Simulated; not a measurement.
# Ni2Si4Pr2, PBE: a self-consistent calculation at fixed positions

Program: an electronic-structure code (development build), plane waves with its own PAW datasets. The cell is a known structure type with other elements put in, then strained and with its atoms displaced. It was generated, and needn't be a real material.

## Input

Lengths are in Å, energies in eV and positions fractional. Keys for the starting density, mixing and convergence are left out.

```yaml
crystal:
  lattice:
    - [4.172393, 0.056326, 0.024962]
    - [1.968196, -8.486924, 0.064397]
    - [-0.02461, 0.024433, -4.133879]
  atoms:
    - { symbol: Ni, position: [0.410308, 0.17458, 0.508267] }
    - { symbol: Ni, position: [0.600834, 0.832587, 0.503344] }
    - { symbol: Si, position: [0.005156, 0.998971, 0.516776] }
    - { symbol: Pr, position: [0.145767, 0.72495, 0.990846] }
    - { symbol: Pr, position: [0.875636, 0.2697, 0.007244] }
    - { symbol: Si, position: [0.292178, 0.424931, 0.501107] }
    - { symbol: Si, position: [0.697816, 0.583945, 0.498191] }
    - { symbol: Si, position: [0.50362, 0.997714, 0.007689] }
kpoints:
  mp_grid: { grid: [5, 2, 4], shift: [0.0, 0.0, 0.5] }
magnetization:
  spin_polarized: false
scf:
  occupations: { method: fermi_dirac }
  lower_state_search: "off"
hamiltonian:
  pseudopotentials: { kind: paw }
  xc: pbe
basis:
  ecutwfc: 420
```

## Result

- Free energy: -28096.1244 eV per cell, -3512.0155 eV per atom (its zero depends on the PAW datasets)
- Energy extrapolated to zero smearing: -28095.6975 eV per cell
- Valence electrons: 78
- k-points at the start of the run: 20
- Spin: not polarised

Electrons near each atom are the smooth valence density's integral over a sphere (radii in Å: Ni 1.38, Si 1.40, Pr 1.40). The spheres may overlap, only waves up to 11 Å⁻¹ are summed, and the values aren't ionic charges.

| Atom | Electrons |
|---|---|
| Ni 1 | 17.91 |
| Ni 2 | 17.98 |
| Si 3 | 3.35 |
| Pr 4 | 10.46 |
| Pr 5 | 10.44 |
| Si 6 | 3.53 |
| Si 7 | 3.56 |
| Si 8 | 3.36 |

Long-wave Fourier components of the smooth valence density, as its integral over the cell times exp(-iG·r), in electrons:

| h k l | d, Å | Re | Im |
|---|---|---|---|
| 0 1 0 | 8.512 | 14.1 | -0.18 |
| 0 2 0 | 4.256 | -26.3 | 0.18 |
| 0 0 1 | 4.133 | -18.8 | 1.34 |
| 1 0 0 | 4.077 | -16.1 | 0.11 |
| 1 1 0 | 4.026 | -17.7 | 1.01 |
| 0 1 -1 | 3.736 | -12.8 | -0.40 |
| 0 1 1 | 3.700 | -13.4 | 0.79 |
| 1 -1 0 | 3.406 | -5.71 | 1.02 |
| 1 2 0 | 3.318 | -9.35 | 0.32 |
| 0 2 -1 | 2.983 | 2.77 | -0.40 |
| 0 2 1 | 2.947 | 3.88 | -1.51 |
| 1 0 -1 | 2.916 | 27.1 | -0.55 |
| 1 1 -1 | 2.905 | 29.8 | -1.05 |
| 1 0 1 | 2.890 | 28.2 | -1.82 |

This state isn't known to be the ground state.
